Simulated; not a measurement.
# P2La5Br6, PBE: a self-consistent calculation at fixed positions

Program: an electronic-structure code (development build), plane waves with its own PAW datasets. The cell is a known structure type with other elements put in, at an estimated volume. It was generated, and needn't be a real material.

## Input

Lengths are in Å, energies in eV and positions fractional. Keys for the starting density, mixing and convergence are left out.

```yaml
crystal:
  lattice:
    - [0.0, 4.408166, 0.0]
    - [7.532565, -2.204083, 0.0]
    - [3.004545, 0.0, -10.453978]
  atoms:
    - { symbol: P, position: [0.9446, 0.8892, 0.5852] }
    - { symbol: P, position: [0.0554, 0.1108, 0.4148] }
    - { symbol: La, position: [0.37571, 0.75142, 0.3762] }
    - { symbol: La, position: [0.62429, 0.24858, 0.6238] }
    - { symbol: La, position: [0.31041, 0.62082, 0.81454] }
    - { symbol: La, position: [0.68959, 0.37918, 0.18546] }
    - { symbol: Br, position: [0.0262, 0.0524, 0.26] }
    - { symbol: Br, position: [0.9738, 0.9476, 0.74] }
    - { symbol: Br, position: [0.3442, 0.6884, 0.0783] }
    - { symbol: Br, position: [0.6558, 0.3116, 0.9217] }
    - { symbol: La, position: [0.0, 0.0, 0.0] }
    - { symbol: Br, position: [0.1725, 0.345, 0.4135] }
    - { symbol: Br, position: [0.8275, 0.655, 0.5865] }
kpoints:
  mp_grid: { grid: [4, 3, 2], shift: [0.0, 0.5, 0.0] }
magnetization:
  spin_polarized: false
scf:
  occupations: { method: fermi_dirac, width: 0.1474 }
  lower_state_search: "off"
hamiltonian:
  pseudopotentials: { kind: paw }
  xc: pbe
basis:
  ecutwfc: 420
```

## Result

- Free energy: -49450.2908 eV per cell, -3803.8685 eV per atom (its zero depends on the PAW datasets)
- Energy extrapolated to zero smearing: -49449.8187 eV per cell
- Valence electrons: 107
- k-points at the start of the run: 14
- Spin: not polarised

Electrons near each atom are the smooth valence density's integral over a sphere (radii in Å: P 1.39, La 1.40, Br 1.40). The spheres may overlap, only waves up to 11 Å⁻¹ are summed, and the values aren't ionic charges.

| Atom | Electrons |
|---|---|
| P 1 | 6.59 |
| P 2 | 6.59 |
| La 3 | 8.28 |
| La 4 | 8.28 |
| La 5 | 8.25 |
| La 6 | 8.25 |
| Br 7 | 6.74 |
| Br 8 | 6.74 |
| Br 9 | 6.14 |
| Br 10 | 6.14 |
| La 11 | 8.29 |
| Br 12 | 6.89 |
| Br 13 | 6.89 |

Long-wave Fourier components of the smooth valence density, as its integral over the cell times exp(-iG·r), in electrons:

| h k l | d, Å | Re | Im |
|---|---|---|---|
| 0 0 1 | 10.454 | -4.76 | 0.00 |
| 0 1 0 | 7.239 | 2.65 | 0.00 |
| 0 1 1 | 6.912 | -5.83 | 0.00 |
| 0 1 -1 | 5.305 | 3.60 | 0.00 |
| 0 0 2 | 5.227 | 1.30 | 0.00 |
| 0 1 2 | 4.934 | 0.64 | 0.00 |
| 1 0 0 | 4.217 | 6.10 | 0.00 |
| 1 -1 0 | 4.217 | 6.10 | 0.00 |
| 1 0 1 | 4.025 | -7.35 | 0.00 |
| 1 -1 -1 | 4.025 | -7.35 | 0.00 |
| 1 0 -1 | 3.806 | 2.63 | 0.00 |
| 1 -1 1 | 3.806 | 2.63 | 0.00 |
| 0 1 -2 | 3.772 | 3.87 | 0.00 |
| 0 2 1 | 3.756 | 13.6 | 0.00 |

This state isn't known to be the ground state.
